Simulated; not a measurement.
# Fe2TiSn, PBE: a self-consistent calculation at fixed positions

Program: an electronic-structure code (development build), plane waves with its own PAW datasets. The cell is a known structure type with other elements put in, at an estimated volume, with no exact symmetry. It was generated, and needn't be a real material.

## Input

Lengths are in Å, energies in eV and positions fractional. Keys for the starting density, mixing and convergence are left out.

```yaml
crystal:
  lattice:
    - [0.06864, 3.003643, 2.957128]
    - [3.069653, 0.011503, 3.014264]
    - [3.077741, 3.068867, 0.003416]
  atoms:
    - { symbol: Fe, position: [0.235559, 0.247553, 0.242084], spin: 3.26, spin_axis: [0.0, 0.0, 1.0] }
    - { symbol: Fe, position: [0.743594, 0.767062, 0.76595], spin: 3.26, spin_axis: [1.0, 0.0, 0.0] }
    - { symbol: Ti, position: [0.502762, 0.510334, 0.531239] }
    - { symbol: Sn, position: [0.002181, 0.011108, 0.99082] }
kpoints:
  mp_grid: { grid: [5, 5, 5], shift: [0.5, 0.0, 0.5] }
magnetization:
  noncollinear: true
  spin_orbit: false
scf:
  occupations: { method: fermi_dirac }
hamiltonian:
  pseudopotentials: { kind: paw }
  xc: pbe
basis:
  ecutwfc: 420
```

## Result

The moments were held by a constraint that the input above leaves out: spin_locking {"lock_directions": true}.

- Free energy: -17485.6519 eV per cell, -4371.4130 eV per atom (its zero depends on the PAW datasets)
- Energy extrapolated to zero smearing: -17485.6287 eV per cell
- Valence electrons: 58
- k-points at the start of the run: 63
- Spin: spinor wavefunctions, with every site's spin moment under 0.01 μB

Electrons near each atom are the smooth valence density's integral over a sphere (radii in Å: Fe 1.40, Ti 1.40, Sn 1.40). The spheres may overlap, only waves up to 11 Å⁻¹ are summed, and the values aren't ionic charges.

| Atom | Electrons |
|---|---|
| Fe 1 | 16.03 |
| Fe 2 | 16.01 |
| Ti 3 | 11.21 |
| Sn 4 | 12.74 |

Long-wave Fourier components of the smooth valence density, as the integral over the cell of the density times exp(-iG·r), in electrons:

| h k l | d, Å | Re | Im |
|---|---|---|---|
| 1 1 1 | 3.516 | -2.70 | 2.06 |
| 0 0 1 | 3.510 | 3.08 | 2.10 |
| 0 1 0 | 3.499 | 2.57 | -0.18 |
| 1 0 0 | 3.411 | 1.63 | 0.06 |
| 0 1 1 | 3.038 | -7.51 | -0.39 |
| 1 0 1 | 3.029 | -7.57 | -2.16 |
| 1 1 0 | 2.983 | -7.47 | -1.74 |
| 1 1 2 | 2.173 | 28.1 | -2.79 |
| 1 2 1 | 2.151 | 28.1 | -3.22 |
| 0 1 -1 | 2.145 | 28.7 | -0.41 |
| 1 -1 0 | 2.118 | 28.3 | 2.53 |
| 1 0 -1 | 2.107 | 28.1 | 2.10 |
| 2 1 1 | 2.106 | 27.7 | -0.67 |
| 1 2 2 | 1.849 | 5.49 | 1.69 |
